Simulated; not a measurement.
# Er2S2I2, PBE: a self-consistent calculation at fixed positions

Program: an electronic-structure code (development build), plane waves with its own PAW datasets. The cell is a known structure type with other elements put in, then strained and with its atoms displaced. It was generated, and needn't be a real material.

## Input

Lengths are in Å, energies in eV and positions fractional. Keys for the starting density, mixing and convergence are left out.

```yaml
crystal:
  lattice:
    - [4.625588, -0.128778, 0.026428]
    - [-2.424319, 4.024005, 0.005161]
    - [0.137567, -2.588988, 10.801439]
  atoms:
    - { symbol: Er, position: [0.361815, 0.764178, 0.148816] }
    - { symbol: Er, position: [0.624344, 0.249042, 0.856295] }
    - { symbol: S, position: [0.293146, 0.594899, 0.900989] }
    - { symbol: S, position: [0.689853, 0.396512, 0.090143] }
    - { symbol: I, position: [0.123398, 0.241916, 0.350788] }
    - { symbol: I, position: [0.893126, 0.785054, 0.649408] }
kpoints:
  mp_grid: { grid: [5, 5, 2], shift: [0.5, 0.0, 0.5] }
magnetization:
  spin_polarized: false
scf:
  occupations: { method: fermi_dirac }
  lower_state_search: "off"
hamiltonian:
  pseudopotentials: { kind: paw }
  xc: pbe
basis:
  ecutwfc: 420
```

## Result

- Free energy: -41010.9636 eV per cell, -6835.1606 eV per atom (its zero depends on the PAW datasets)
- Energy extrapolated to zero smearing: -41010.3797 eV per cell
- Valence electrons: 90
- k-points at the start of the run: 25
- Spin: not polarised

Electrons near each atom are the smooth valence density's integral over a sphere (radii in Å: Er 1.40, S 1.32, I 1.40). The spheres may overlap, only waves up to 11 Å⁻¹ are summed, and the values aren't ionic charges.

| Atom | Electrons |
|---|---|
| Er 1 | 19.91 |
| Er 2 | 19.98 |
| S 3 | 5.41 |
| S 4 | 5.45 |
| I 5 | 15.04 |
| I 6 | 15.03 |

Long-wave Fourier components of the smooth valence density, as its integral over the cell times exp(-iG·r), in electrons:

| h k l | d, Å | Re | Im |
|---|---|---|---|
| 0 0 1 | 10.813 | 15.6 | -0.13 |
| 0 0 2 | 5.406 | -14.9 | 0.53 |
| 1 -1 0 | 4.055 | -9.28 | -1.65 |
| 1 -1 1 | 3.971 | -2.55 | -0.17 |
| 0 1 -1 | 3.921 | -10.6 | -0.84 |
| 1 0 0 | 3.874 | -6.69 | -2.05 |
| 0 1 0 | 3.851 | -1.30 | -0.53 |
| 1 0 -1 | 3.775 | 1.95 | 0.09 |
| 1 -1 -1 | 3.644 | -52.2 | -3.95 |
| 0 0 3 | 3.604 | -9.04 | 1.29 |
| 0 1 -2 | 3.541 | -52.1 | 2.13 |
| 1 0 1 | 3.532 | -52.2 | 0.45 |
| 1 -1 2 | 3.469 | -0.13 | 0.22 |
| 0 1 1 | 3.392 | -0.50 | -0.16 |

This state isn't known to be the ground state.
